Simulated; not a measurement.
# Ag5S4PHg2, r2SCAN: a self-consistent calculation at fixed positions

Program: an electronic-structure code (development build), plane waves with its own PAW datasets. The cell is a known structure type with other elements put in, then strained and with its atoms displaced. It was generated, and needn't be a real material.

## Input

Lengths are in Å, energies in eV and positions fractional. Keys for the starting density, mixing and convergence are left out.

```yaml
crystal:
  lattice:
    - [-7.606514, 0.012379, -0.010324]
    - [0.008742, 0.012073, 6.314756]
    - [-0.004922, 5.678309, 3.168081]
  atoms:
    - { symbol: Ag, position: [0.512222, 0.4149, 0.969503] }
    - { symbol: Ag, position: [0.810255, 0.694025, 0.352374] }
    - { symbol: Ag, position: [0.206725, 0.102738, 0.576365] }
    - { symbol: Ag, position: [0.197837, 0.673728, 0.415024] }
    - { symbol: Ag, position: [0.772657, 0.107688, 0.586126] }
    - { symbol: S, position: [0.008348, 0.414042, 0.677951] }
    - { symbol: S, position: [0.989332, 0.138863, 0.267916] }
    - { symbol: P, position: [0.002189, 0.476396, 0.966787] }
    - { symbol: S, position: [0.21972, 0.646437, 0.986294] }
    - { symbol: S, position: [0.782273, 0.664392, 0.025753] }
    - { symbol: Hg, position: [0.499942, 0.92847, 0.340604] }
    - { symbol: Hg, position: [0.525025, 0.26398, 0.661259] }
kpoints:
  mp_grid: { grid: [3, 3, 3], shift: [0.5, 0.0, 0.5] }
magnetization:
  spin_polarized: false
scf:
  occupations: { method: fermi_dirac }
  lower_state_search: "off"
hamiltonian:
  pseudopotentials: { kind: paw }
  xc: r2scan
basis:
  ecutwfc: 500
```

## Result

- Free energy: -70055.7548 eV per cell, -5837.9796 eV per atom (its zero depends on the PAW datasets)
- Energy extrapolated to zero smearing: -70055.6781 eV per cell
- Valence electrons: 164
- k-points at the start of the run: 14
- Spin: not polarised

Electrons near each atom are the smooth valence density's integral over a sphere (radii in Å: Ag 1.40, S 1.32, P 1.39, Hg 1.40). The spheres may overlap, only waves up to 11 Å⁻¹ are summed, and the values aren't ionic charges.

| Atom | Electrons |
|---|---|
| Ag 1 | 17.99 |
| Ag 2 | 18.19 |
| Ag 3 | 17.96 |
| Ag 4 | 18.14 |
| Ag 5 | 18.20 |
| S 6 | 5.61 |
| S 7 | 5.48 |
| P 8 | 5.35 |
| S 9 | 5.46 |
| S 10 | 5.46 |
| Hg 11 | 18.58 |
| Hg 12 | 18.79 |

Long-wave Fourier components of the smooth valence density, as its integral over the cell times exp(-iG·r), in electrons:

| h k l | d, Å | Re | Im |
|---|---|---|---|
| 1 0 0 | 7.606 | -18.1 | 4.40 |
| 0 0 1 | 5.672 | -45.2 | -2.35 |
| 0 1 1 | 5.527 | 9.74 | -1.86 |
| 0 1 0 | 5.509 | 2.77 | -7.01 |
| 1 0 1 | 4.554 | -7.16 | -2.92 |
| 1 0 -1 | 4.540 | -11.6 | 10.9 |
| 1 -1 -1 | 4.473 | 8.82 | -11.7 |
| 1 -1 0 | 4.470 | -6.63 | -16.9 |
| 1 1 1 | 4.469 | -2.59 | 21.1 |
| 1 1 0 | 4.453 | -0.42 | 19.7 |
| 2 0 0 | 3.803 | -2.54 | -9.06 |
| 0 1 2 | 3.250 | -62.1 | -19.9 |
| 0 1 -1 | 3.239 | -72.2 | -0.08 |
| 2 0 1 | 3.164 | 38.8 | 8.11 |

This state isn't known to be the ground state.
